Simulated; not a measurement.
# YbAg2Pd2, PBE: a self-consistent calculation at fixed positions

Program: an electronic-structure code (development build), plane waves with its own PAW datasets. The cell is a known structure type with other elements put in, then strained and with its atoms displaced. It was generated, and needn't be a real material.

## Input

Lengths are in Å, energies in eV and positions fractional. Keys for the starting density, mixing and convergence are left out.

```yaml
crystal:
  lattice:
    - [0.027941, 4.543196, 0.089027]
    - [4.336575, 0.027941, -0.053232]
    - [2.244392, 2.181655, -5.048232]
  atoms:
    - { symbol: Yb, position: [0.999327, 0.995477, 0.985277] }
    - { symbol: Ag, position: [0.393644, 0.366373, 0.241231] }
    - { symbol: Ag, position: [0.610864, 0.651035, 0.733176] }
    - { symbol: Pd, position: [0.776553, 0.250456, 0.491137] }
    - { symbol: Pd, position: [0.28867, 0.761522, 0.496734] }
kpoints:
  mp_grid: { grid: [4, 5, 4], shift: [0.5, 0.0, 0.0] }
magnetization:
  spin_polarized: false
scf:
  occupations: { method: gaussian, width: 0.0499 }
  lower_state_search: "off"
hamiltonian:
  pseudopotentials: { kind: paw }
  xc: pbe
basis:
  ecutwfc: 420
```

## Result

- Free energy: -42921.4819 eV per cell, -8584.2964 eV per atom (its zero depends on the PAW datasets)
- Energy extrapolated to zero smearing: -42921.4781 eV per cell
- Valence electrons: 98
- k-points at the start of the run: 40
- Spin: not polarised

Electrons near each atom are the smooth valence density's integral over a sphere (radii in Å: Yb 1.40, Ag 1.40, Pd 1.40). The spheres may overlap, only waves up to 11 Å⁻¹ are summed, and the values aren't ionic charges.

| Atom | Electrons |
|---|---|
| Yb 1 | 21.89 |
| Ag 2 | 18.36 |
| Ag 3 | 18.50 |
| Pd 4 | 17.40 |
| Pd 5 | 17.50 |

Long-wave Fourier components of the smooth valence density, as its integral over the cell times exp(-iG·r), in electrons:

| h k l | d, Å | Re | Im |
|---|---|---|---|
| 0 0 1 | 5.062 | -11.1 | 0.66 |
| 1 0 0 | 4.206 | -5.50 | 0.64 |
| 1 0 1 | 4.082 | 2.12 | 0.37 |
| 0 1 1 | 4.022 | -5.54 | 1.71 |
| 0 1 0 | 3.950 | 1.18 | 1.51 |
| 1 1 1 | 3.156 | 19.3 | 7.33 |
| 1 -1 0 | 3.115 | 18.4 | 4.63 |
| 1 0 -1 | 2.762 | 31.3 | -2.94 |
| 1 -1 -1 | 2.708 | 40.5 | -6.32 |
| 0 1 2 | 2.696 | 31.8 | 4.94 |
| 1 1 0 | 2.690 | 35.8 | -4.57 |
| 1 1 2 | 2.667 | 34.5 | -0.27 |
| 1 0 2 | 2.658 | 31.6 | 5.74 |
| 0 1 -1 | 2.631 | 32.6 | -3.37 |

This state isn't known to be the ground state.
